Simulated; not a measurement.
# Y4Mo2, PBE: a self-consistent calculation at fixed positions

Program: an electronic-structure code (development build), plane waves with its own PAW datasets. The cell is a known structure type with other elements put in, at an estimated volume. It was generated, and needn't be a real material.

## Input

Lengths are in Å, energies in eV and positions fractional. Keys for the starting density, mixing and convergence are left out.

```yaml
crystal:
  lattice:
    - [0.0, 4.439911, 4.439911]
    - [4.439911, 0.0, 4.439911]
    - [4.439911, 4.439911, 0.0]
  atoms:
    - { symbol: "Y", position: [0.625, 0.625, 0.625] }
    - { symbol: "Y", position: [0.125, 0.625, 0.625] }
    - { symbol: "Y", position: [0.625, 0.625, 0.125] }
    - { symbol: "Y", position: [0.625, 0.125, 0.625] }
    - { symbol: Mo, position: [0.0, 0.0, 0.0] }
    - { symbol: Mo, position: [0.25, 0.25, 0.25] }
kpoints:
  mp_grid: { grid: [4, 4, 4], shift: [0.0, 0.0, 0.0] }
magnetization:
  spin_polarized: false
scf:
  occupations: { method: fermi_dirac, width: 0.0101 }
  lower_state_search: "off"
hamiltonian:
  pseudopotentials: { kind: paw }
  xc: pbe
basis:
  ecutwfc: 420
```

## Result

- Free energy: -25298.7628 eV per cell, -4216.4605 eV per atom (its zero depends on the PAW datasets)
- Energy extrapolated to zero smearing: -25298.7604 eV per cell
- Valence electrons: 72
- k-points at the start of the run: 8
- Spin: not polarised

Electrons near each atom are the smooth valence density's integral over a sphere (radii in Å: Y 1.40, Mo 1.40). The spheres may overlap, only waves up to 11 Å⁻¹ are summed, and the values aren't ionic charges.

| Atom | Electrons |
|---|---|
| Y 1 | 8.97 |
| Y 2 | 8.97 |
| Y 3 | 8.97 |
| Y 4 | 8.97 |
| Mo 5 | 12.02 |
| Mo 6 | 12.02 |

Long-wave Fourier components of the smooth valence density, as its integral over the cell times exp(-iG·r), in electrons:

| h k l | d, Å | Re | Im |
|---|---|---|---|
| 0 0 1 | 5.127 | -0.32 | 0.32 |
| 0 1 0 | 5.127 | -0.32 | 0.32 |
| 1 0 0 | 5.127 | -0.32 | 0.32 |
| 1 1 1 | 5.127 | -0.32 | -0.32 |
| 1 2 1 | 3.139 | 16.0 | 0.00 |
| 2 1 1 | 3.139 | 16.0 | 0.00 |
| 0 1 -1 | 3.139 | 16.0 | 0.00 |
| 1 0 -1 | 3.139 | 16.0 | 0.00 |
| 1 1 2 | 3.139 | 16.0 | 0.00 |
| 1 -1 0 | 3.139 | 16.0 | 0.00 |
| 1 1 -1 | 2.677 | 13.0 | -13.0 |
| 1 2 0 | 2.677 | 13.0 | 13.0 |
| 1 2 2 | 2.677 | 13.0 | -13.0 |
| 2 1 0 | 2.677 | 13.0 | 13.0 |

This state isn't known to be the ground state.
